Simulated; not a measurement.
# PaNa3F8, r2SCAN: a self-consistent calculation at fixed positions

Program: an electronic-structure code (development build), plane waves with its own PAW datasets. The cell is a known structure type with other elements put in, at an estimated volume, with no exact symmetry. It was generated, and needn't be a real material.

## Input

Lengths are in Å, energies in eV and positions fractional. Keys for the starting density, mixing and convergence are left out.

```yaml
crystal:
  lattice:
    - [0.03790588, 5.70595554, 0.05096059]
    - [5.45823783, 0.03790588, -0.07270051]
    - [2.82054074, 2.8211335, -5.45649541]
  atoms:
    - { symbol: Pa, position: [0.961352, 0.985899, 0.016593] }
    - { symbol: Na, position: [0.26017, 0.750761, 0.501315] }
    - { symbol: Na, position: [0.785142, 0.284842, 0.485423] }
    - { symbol: Na, position: [0.542903, 0.527841, 0.986053] }
    - { symbol: F, position: [0.310028, 0.323411, 0.780826] }
    - { symbol: F, position: [0.316939, 0.865281, 0.777717] }
    - { symbol: F, position: [0.915768, 0.927724, 0.704358] }
    - { symbol: F, position: [0.845806, 0.3832, 0.787322] }
    - { symbol: F, position: [0.678702, 0.088462, 0.253829] }
    - { symbol: F, position: [0.648979, 0.655309, 0.226079] }
    - { symbol: F, position: [0.150262, 0.583055, 0.235012] }
    - { symbol: F, position: [0.088485, 0.084744, 0.287954] }
kpoints:
  mp_grid: { grid: [4, 4, 4], shift: [0.0, 0.5, 0.5] }
magnetization:
  spin_polarized: false
scf:
  occupations: { method: fermi_dirac }
  lower_state_search: "off"
hamiltonian:
  pseudopotentials: { kind: paw }
  xc: r2scan
basis:
  ecutwfc: 500
```

## Result

- Free energy: -24619.3160 eV per cell, -2051.6097 eV per atom (its zero depends on the PAW datasets)
- Energy extrapolated to zero smearing: -24619.3160 eV per cell
- Valence electrons: 96
- k-points at the start of the run: 32
- Spin: not polarised

Electrons near each atom are the smooth valence density's integral over a sphere (radii in Å: Pa 1.40, Na 1.40, F 0.96). The spheres may overlap, only waves up to 11 Å⁻¹ are summed, and the values aren't ionic charges.

| Atom | Electrons |
|---|---|
| Pa 1 | 9.68 |
| Na 2 | 8.32 |
| Na 3 | 8.40 |
| Na 4 | 8.39 |
| F 5 | 6.73 |
| F 6 | 6.72 |
| F 7 | 6.72 |
| F 8 | 6.74 |
| F 9 | 6.80 |
| F 10 | 6.80 |
| F 11 | 6.71 |
| F 12 | 6.71 |

Long-wave Fourier components of the smooth valence density, as its integral over the cell times exp(-iG·r), in electrons:

| h k l | d, Å | Re | Im |
|---|---|---|---|
| 0 0 1 | 5.444 | 2.80 | -1.17 |
| 1 0 0 | 5.092 | 9.03 | 2.73 |
| 1 0 1 | 5.015 | 2.68 | 3.01 |
| 0 1 1 | 4.931 | 0.48 | 0.98 |
| 0 1 0 | 4.827 | 3.09 | 1.67 |
| 1 1 1 | 3.971 | 0.31 | 1.68 |
| 1 -1 0 | 3.916 | 1.07 | 4.44 |
| 1 -1 -1 | 3.228 | 14.2 | -0.38 |
| 1 1 2 | 3.218 | 29.5 | -3.18 |
| 1 1 0 | 3.198 | 27.3 | -5.58 |
| 1 -1 1 | 3.132 | 29.2 | -0.98 |
| 1 0 -1 | 3.088 | -11.2 | 2.39 |
| 0 1 2 | 3.060 | 1.69 | -0.35 |
| 1 0 2 | 3.037 | -2.33 | 1.45 |

This state isn't known to be the ground state.
